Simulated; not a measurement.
# SrAs2Cu4, HSE06: a self-consistent calculation at fixed positions

Program: an electronic-structure code (development build), plane waves with its own PAW datasets. The cell is strained, with displaced atoms. It was generated, and needn't be a real material.

## Input

Lengths are in Å, energies in eV and positions fractional. Keys for the starting density, mixing and convergence are left out.

```yaml
crystal:
  lattice:
    - [2.037234, 3.51139, 0.003926]
    - [-2.033782, 3.509397, 0.005405]
    - [-0.003901, -2.330243, 7.512797]
  atoms:
    - { symbol: Sr, position: [0.018531, 0.992981, 0.006326] }
    - { symbol: As, position: [0.292158, 0.271682, 0.757787] }
    - { symbol: As, position: [0.803747, 0.734987, 0.272685] }
    - { symbol: Cu, position: [0.206034, 0.068018, 0.436541] }
    - { symbol: Cu, position: [0.777653, 0.892327, 0.54474] }
    - { symbol: Cu, position: [0.510335, 0.464974, 0.315161] }
    - { symbol: Cu, position: [0.609285, 0.529749, 0.714042] }
kpoints:
  mp_grid: { grid: [3, 3, 2], shift: [0, 0, 0] }
magnetization:
  spin_polarized: false
scf:
  occupations: { method: methfessel_paxton, width: 0.1174 }
hamiltonian:
  pseudopotentials: { kind: paw }
  xc: hse06
basis:
  ecutwfc: 420
```

## Result

The hybrid ran on the mesh above. Its free energy and density were then corrected to a 5×5×3 mesh, by adding the change that a PBE run showed between the two meshes.

- Free energy: -39758.7623 eV per cell, -5679.8232 eV per atom (its zero depends on the PAW datasets)
- Valence electrons: 116
- k-points at the start of the run: 10
- Spin: not polarised

Electrons near each atom are the smooth valence density's integral over a sphere (radii in Å: Sr 1.40, As 1.40, Cu 1.40). The spheres may overlap, only waves up to 11 Å⁻¹ are summed, and the values aren't ionic charges.

| Atom | Electrons |
|---|---|
| Sr 1 | 8.20 |
| As 2 | 14.58 |
| As 3 | 14.87 |
| Cu 4 | 19.20 |
| Cu 5 | 19.31 |
| Cu 6 | 19.18 |
| Cu 7 | 19.00 |

Long-wave Fourier components of the smooth valence density, as its integral over the cell times exp(-iG·r), in electrons:

| h k l | d, Å | Re | Im |
|---|---|---|---|
| 0 0 1 | 7.516 | -38.1 | -1.17 |
| 0 0 2 | 3.758 | -17.3 | 11.5 |
| 1 0 0 | 3.481 | -14.4 | 10.3 |
| 0 1 0 | 3.479 | -1.26 | 3.09 |
| 1 1 -1 | 3.467 | 5.09 | 7.50 |
| 1 0 -1 | 3.362 | 4.82 | -1.02 |
| 0 1 -1 | 3.358 | -20.2 | -0.76 |
| 1 1 0 | 3.354 | 0.03 | -4.68 |
| 1 0 1 | 2.989 | 7.75 | -10.3 |
| 0 1 1 | 2.989 | -0.11 | -7.82 |
| 1 1 -2 | 2.976 | -12.1 | -1.90 |
| 1 0 -2 | 2.775 | 9.03 | -2.59 |
| 1 1 1 | 2.774 | 8.14 | -2.64 |
| 0 1 -2 | 2.772 | 36.0 | 4.97 |

This state isn't known to be the ground state.
